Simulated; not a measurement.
# Er3PrBi2, a composed functional: a self-consistent calculation at fixed positions

Program: an electronic-structure code (development build), plane waves with its own PAW datasets. The cell is a known structure type with other elements put in, at an estimated volume. It was generated, and needn't be a real material.

## Input

Lengths are in Å, energies in eV and positions fractional. Keys for the starting density, mixing and convergence are left out.

```yaml
crystal:
  lattice:
    - [2.54290967, 4.40444467, 0.0]
    - [-2.54290967, 4.40444467, 0.0]
    - [0.0, 0.0, 8.10187395]
  atoms:
    - { symbol: Er, position: [0.3333, 0.3334, 0.644] }
    - { symbol: Er, position: [0.6667, 0.6666, 0.356] }
    - { symbol: Er, position: [0.0, 0.0, 0.5] }
    - { symbol: Pr, position: [0.0, 0.0, 0.0] }
    - { symbol: Bi, position: [0.3333, 0.3334, 0.25219] }
    - { symbol: Bi, position: [0.6667, 0.6666, 0.74781] }
kpoints:
  mp_grid: { grid: [4, 4, 3], shift: [0.0, 0.0, 0.5] }
magnetization:
  spin_polarized: false
scf:
  occupations: { method: cold, width: 0.022 }
  lower_state_search: "off"
hamiltonian:
  pseudopotentials: { kind: paw }
  xc: { exchange: { rpw86: 0.84, slater: 0.16 }, correlation: lyp }
basis:
  ecutwfc: 420
```

## Result

- Free energy: -67965.8619 eV per cell, -11327.6436 eV per atom (its zero depends on the PAW datasets)
- Energy extrapolated to zero smearing: -67965.8617 eV per cell
- Valence electrons: 109
- k-points at the start of the run: 17
- Spin: not polarised

Electrons near each atom are the smooth valence density's integral over a sphere (radii in Å: Er 1.40, Pr 1.40, Bi 1.40). The spheres may overlap, only waves up to 11 Å⁻¹ are summed, and the values aren't ionic charges.

| Atom | Electrons |
|---|---|
| Er 1 | 20.21 |
| Er 2 | 20.21 |
| Er 3 | 20.20 |
| Pr 4 | 10.35 |
| Bi 5 | 13.08 |
| Bi 6 | 13.08 |

Long-wave Fourier components of the smooth valence density, as its integral over the cell times exp(-iG·r), in electrons:

| h k l | d, Å | Re | Im |
|---|---|---|---|
| 0 0 1 | 8.102 | -34.9 | 0.00 |
| 0 1 0 | 4.404 | -2.55 | 0.00 |
| 1 0 0 | 4.404 | -2.52 | 0.00 |
| 1 1 0 | 4.404 | -2.52 | 0.00 |
| 0 0 2 | 4.051 | -3.84 | 0.00 |
| 0 1 1 | 3.870 | 6.70 | 0.00 |
| 0 1 -1 | 3.870 | -4.14 | 0.00 |
| 1 0 1 | 3.870 | 6.69 | 0.00 |
| 1 0 -1 | 3.870 | -4.15 | 0.00 |
| 1 1 1 | 3.870 | -4.15 | 0.00 |
| 1 1 -1 | 3.870 | 6.69 | 0.00 |
| 0 1 2 | 2.982 | 7.21 | 0.00 |
| 0 1 -2 | 2.982 | 55.4 | 0.00 |
| 1 0 2 | 2.982 | 7.19 | 0.00 |

A later search on this cell and these settings reached a state 3.0 meV per atom lower, so the state above isn't the ground state.
